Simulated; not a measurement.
# Co2Cs2S4, PBE: a self-consistent calculation at fixed positions

Program: an electronic-structure code (development build), plane waves with its own PAW datasets. The cell is a known structure type with other elements put in, at an estimated volume. It was generated, and needn't be a real material.

## Input

Lengths are in Å, energies in eV and positions fractional. Keys for the starting density, mixing and convergence are left out.

```yaml
crystal:
  lattice:
    - [3.640964, 5.988375, 0.0]
    - [3.640964, -5.988375, 0.0]
    - [2.261897, 0.0, -5.328688]
  atoms:
    - { symbol: Co, position: [0.9967, 0.0033, 0.75], spin: 3.0 }
    - { symbol: Co, position: [0.0033, 0.9967, 0.25], spin: -3.0 }
    - { symbol: Cs, position: [0.3547, 0.6453, 0.75] }
    - { symbol: Cs, position: [0.6453, 0.3547, 0.25] }
    - { symbol: S, position: [0.28, 0.08, 0.908] }
    - { symbol: S, position: [0.92, 0.72, 0.592] }
    - { symbol: S, position: [0.72, 0.92, 0.092] }
    - { symbol: S, position: [0.08, 0.28, 0.408] }
kpoints:
  mp_grid: { grid: [3, 3, 4], shift: [0.5, 0.5, 0.5] }
magnetization:
  spin_polarized: true
scf:
  occupations: { method: cold, width: 0.0749 }
hamiltonian:
  pseudopotentials: { kind: paw }
  xc: pbe
basis:
  ecutwfc: 420
```

## Result

- Free energy: -25207.5390 eV per cell, -3150.9424 eV per atom (its zero depends on the PAW datasets)
- Energy extrapolated to zero smearing: -25207.5419 eV per cell
- Valence electrons: 76
- k-points at the start of the run: 12
- Spin: collinear
- Total spin moment of the cell: about -0.9 μB

Electrons near each atom are the smooth valence density's integral over a sphere (radii in Å: Co 1.39, Cs 1.40, S 1.32). The spheres may overlap, only waves up to 11 Å⁻¹ are summed, and the values aren't ionic charges. The spin moments are the program's own, from other spheres that don't overlap.

| Atom | Electrons | Spin moment, μB |
|---|---|---|
| Co 1 | 16.83 | 1.47 |
| Co 2 | 16.80 | -1.94 |
| Cs 3 | 6.68 | -0.01 |
| Cs 4 | 6.68 | 0.00 |
| S 5 | 5.32 | -0.07 |
| S 6 | 5.32 | -0.07 |
| S 7 | 5.32 | -0.06 |
| S 8 | 5.32 | -0.06 |

Long-wave Fourier components of the smooth valence density, as its integral over the cell times exp(-iG·r), in electrons:

| h k l | d, Å | Re | Im |
|---|---|---|---|
| 1 -1 0 | 5.988 | 33.8 | 0.00 |
| 0 1 0 | 5.849 | 29.7 | 0.00 |
| 1 0 0 | 5.849 | 29.7 | 0.00 |
| 0 0 1 | 5.329 | 0.00 | 0.02 |
| 0 1 1 | 4.847 | -2.77 | 0.02 |
| 1 0 1 | 4.847 | 2.77 | 0.02 |
| 1 -1 1 | 3.981 | -2.21 | 0.03 |
| 1 -1 -1 | 3.981 | 2.21 | -0.03 |
| 1 1 1 | 3.525 | 0.00 | 0.03 |
| 1 -2 0 | 3.430 | 31.7 | 0.00 |
| 2 -1 0 | 3.430 | 31.7 | 0.00 |
| 0 1 -1 | 3.404 | 12.9 | -0.03 |
| 1 0 -1 | 3.404 | -12.9 | -0.03 |
| 1 1 0 | 3.352 | 25.7 | 0.00 |

This state isn't known to be the ground state.
